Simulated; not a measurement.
# ScTl, BLYP: a self-consistent calculation at fixed positions

Program: an electronic-structure code (development build), plane waves with its own PAW datasets. The cell is a known structure type with other elements put in, then strained and with its atoms displaced. It was generated, and needn't be a real material.

## Input

Lengths are in Å, energies in eV and positions fractional. Keys for the starting density, mixing and convergence are left out.

```yaml
crystal:
  lattice:
    - [3.934246, 0.03774, 0.074215]
    - [0.03774, 3.798062, 0.055998]
    - [0.074215, 0.055998, 3.748872]
  atoms:
    - { symbol: Sc, position: [0.500391, 0.542209, 0.52827] }
    - { symbol: Tl, position: [0.01228, 0.982639, 0.01296] }
kpoints:
  mp_grid: { grid: [5, 5, 5], shift: [0.0, 0.5, 0.0] }
magnetization:
  spin_polarized: false
scf:
  occupations: { method: methfessel_paxton, width: 0.0318 }
  lower_state_search: "off"
hamiltonian:
  pseudopotentials: { kind: paw }
  xc: blyp
basis:
  ecutwfc: 420
```

## Result

- Free energy: -13614.0141 eV per cell, -6807.0070 eV per atom (its zero depends on the PAW datasets)
- Energy extrapolated to zero smearing: -13614.0140 eV per cell
- Valence electrons: 24
- k-points at the start of the run: 63
- Spin: not polarised

Electrons near each atom are the smooth valence density's integral over a sphere (radii in Å: Sc 1.40, Tl 1.40). The spheres may overlap, only waves up to 11 Å⁻¹ are summed, and the values aren't ionic charges.

| Atom | Electrons |
|---|---|
| Sc 1 | 9.33 |
| Tl 2 | 11.36 |

Long-wave Fourier components of the smooth valence density, as its integral over the cell times exp(-iG·r), in electrons:

| h k l | d, Å | Re | Im |
|---|---|---|---|
| 1 0 0 | 3.932 | 1.18 | -0.67 |
| 0 1 0 | 3.796 | 1.39 | 2.92 |
| 0 0 1 | 3.746 | 1.24 | 0.62 |
| 1 0 1 | 2.765 | 12.0 | -2.04 |
| 1 1 0 | 2.757 | 11.9 | -1.35 |
| 0 1 1 | 2.706 | 11.3 | -2.29 |
| 1 -1 0 | 2.706 | 11.5 | 0.37 |
| 1 0 -1 | 2.662 | 11.5 | 1.01 |
| 0 1 -1 | 2.628 | 11.3 | 0.62 |
| 1 1 1 | 2.273 | 0.31 | 1.86 |
| 1 -1 1 | 2.199 | -0.39 | -1.57 |
| 1 -1 -1 | 2.188 | 0.14 | -2.44 |
| 1 1 -1 | 2.171 | -0.28 | 0.90 |
| 2 0 0 | 1.966 | 7.63 | -0.57 |

This state isn't known to be the ground state.
